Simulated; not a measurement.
# As2Li2O6, PBE: a self-consistent calculation at fixed positions

Program: an electronic-structure code (development build), plane waves with its own PAW datasets. The cell is strained, with displaced atoms. It was generated, and needn't be a real material.

## Input

Lengths are in Å, energies in eV and positions fractional. Keys for the starting density, mixing and convergence are left out.

```yaml
crystal:
  lattice:
    - [2.261546, 4.126726, 0.02584]
    - [-2.314518, 4.157309, -0.023635]
    - [0.066398, -2.760091, 4.650809]
  atoms:
    - { symbol: As, position: [0.33272, 0.332501, 0.008351] }
    - { symbol: As, position: [0.662262, 0.645103, 0.984109] }
    - { symbol: Li, position: [0.144601, 0.138066, 0.431365] }
    - { symbol: Li, position: [0.845402, 0.853786, 0.569374] }
    - { symbol: O, position: [0.287725, 0.533205, 0.766584] }
    - { symbol: O, position: [0.957329, 0.295333, 0.786761] }
    - { symbol: O, position: [0.534355, 0.947431, 0.786184] }
    - { symbol: O, position: [0.701829, 0.454348, 0.215232] }
    - { symbol: O, position: [0.064092, 0.702181, 0.235556] }
    - { symbol: O, position: [0.443279, 0.063608, 0.210215] }
kpoints:
  mp_grid: { grid: [5, 5, 4], shift: [0.0, 0.5, 0.0] }
magnetization:
  spin_polarized: false
scf:
  occupations: { method: fermi_dirac }
  lower_state_search: "off"
hamiltonian:
  pseudopotentials: { kind: paw }
  xc: pbe
basis:
  ecutwfc: 420
```

## Result

- Free energy: -13525.3913 eV per cell, -1352.5391 eV per atom (its zero depends on the PAW datasets)
- Energy extrapolated to zero smearing: -13525.3913 eV per cell
- Valence electrons: 72
- k-points at the start of the run: 51
- Spin: not polarised

Electrons near each atom are the smooth valence density's integral over a sphere (radii in Å: As 1.40, Li 1.40, O 0.95). The spheres may overlap, only waves up to 11 Å⁻¹ are summed, and the values aren't ionic charges.

| Atom | Electrons |
|---|---|
| As 1 | 17.44 |
| As 2 | 16.76 |
| Li 3 | 3.51 |
| Li 4 | 3.41 |
| O 5 | 5.84 |
| O 6 | 5.99 |
| O 7 | 5.95 |
| O 8 | 5.89 |
| O 9 | 5.86 |
| O 10 | 5.91 |

Long-wave Fourier components of the smooth valence density, as the integral over the cell of the density times exp(-iG·r), in electrons:

| h k l | d, Å | Re | Im |
|---|---|---|---|
| 0 0 1 | 4.651 | 25.9 | 0.55 |
| 1 1 -1 | 3.970 | -12.1 | -0.58 |
| 0 1 0 | 3.850 | -13.0 | -1.52 |
| 1 0 0 | 3.849 | -11.7 | -1.56 |
| 1 1 0 | 3.562 | -14.8 | -0.85 |
| 0 1 -1 | 3.516 | -14.7 | -1.54 |
| 1 0 -1 | 3.431 | -14.7 | 0.35 |
| 1 1 -2 | 2.667 | -10.9 | -0.65 |
| 1 0 1 | 2.649 | -11.5 | 0.04 |
| 0 1 1 | 2.613 | -11.0 | -1.85 |
| 1 2 -1 | 2.378 | 9.54 | 2.25 |
| 2 1 -1 | 2.350 | 9.24 | 1.76 |
| 0 0 2 | 2.325 | -1.87 | 0.80 |
| 1 1 1 | 2.315 | -6.08 | -2.41 |

This state isn't known to be the ground state.
